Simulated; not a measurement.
# Y2BrF, r2SCAN: a self-consistent calculation at fixed positions

Program: an electronic-structure code (development build), plane waves with its own PAW datasets. The cell is a known structure type with other elements put in, then strained and with its atoms displaced. It was generated, and needn't be a real material.

## Input

Lengths are in Å, energies in eV and positions fractional. Keys for the starting density, mixing and convergence are left out.

```yaml
crystal:
  lattice:
    - [2.075692, 3.553021, 0.024016]
    - [-1.983328, 3.499695, 0.034267]
    - [-0.047852, -2.294886, 6.816696]
  atoms:
    - { symbol: "Y", position: [0.226504, 0.245899, 0.715899] }
    - { symbol: "Y", position: [0.772933, 0.744262, 0.289025] }
    - { symbol: Br, position: [0.999556, 0.011471, 0.010353] }
    - { symbol: F, position: [0.486337, 0.496213, 0.50479] }
kpoints:
  mp_grid: { grid: [5, 5, 3], shift: [0.5, 0.5, 0.5] }
magnetization:
  spin_polarized: false
scf:
  occupations: { method: fermi_dirac }
  lower_state_search: "off"
hamiltonian:
  pseudopotentials: { kind: paw }
  xc: r2scan
basis:
  ecutwfc: 500
```

## Result

- Free energy: -11324.9829 eV per cell, -2831.2457 eV per atom (its zero depends on the PAW datasets)
- Energy extrapolated to zero smearing: -11324.9104 eV per cell
- Valence electrons: 36
- k-points at the start of the run: 38
- Spin: not polarised

Electrons near each atom are the smooth valence density's integral over a sphere (radii in Å: Y 1.40, Br 1.40, F 0.96). The spheres may overlap, only waves up to 11 Å⁻¹ are summed, and the values aren't ionic charges.

| Atom | Electrons |
|---|---|
| Y 1 | 8.76 |
| Y 2 | 8.78 |
| Br 3 | 6.20 |
| F 4 | 6.67 |

Long-wave Fourier components of the smooth valence density, as its integral over the cell times exp(-iG·r), in electrons:

| h k l | d, Å | Re | Im |
|---|---|---|---|
| 0 0 1 | 6.835 | -5.16 | -0.11 |
| 1 0 0 | 3.507 | -0.27 | -0.46 |
| 1 1 -1 | 3.465 | -0.99 | -0.76 |
| 0 1 0 | 3.436 | -2.23 | -0.38 |
| 0 0 2 | 3.418 | -1.37 | -0.49 |
| 1 0 -1 | 3.357 | -2.59 | 0.71 |
| 1 1 0 | 3.351 | -2.50 | 0.00 |
| 0 1 -1 | 3.281 | -2.10 | -0.24 |
| 1 0 1 | 2.928 | 17.4 | -0.01 |
| 0 1 1 | 2.895 | 17.6 | -0.24 |
| 1 1 -2 | 2.882 | 17.2 | 1.63 |
| 1 1 1 | 2.696 | 0.33 | -0.68 |
| 1 0 -2 | 2.683 | -0.15 | -0.38 |
| 0 1 -2 | 2.636 | 0.94 | -0.08 |

This state isn't known to be the ground state.
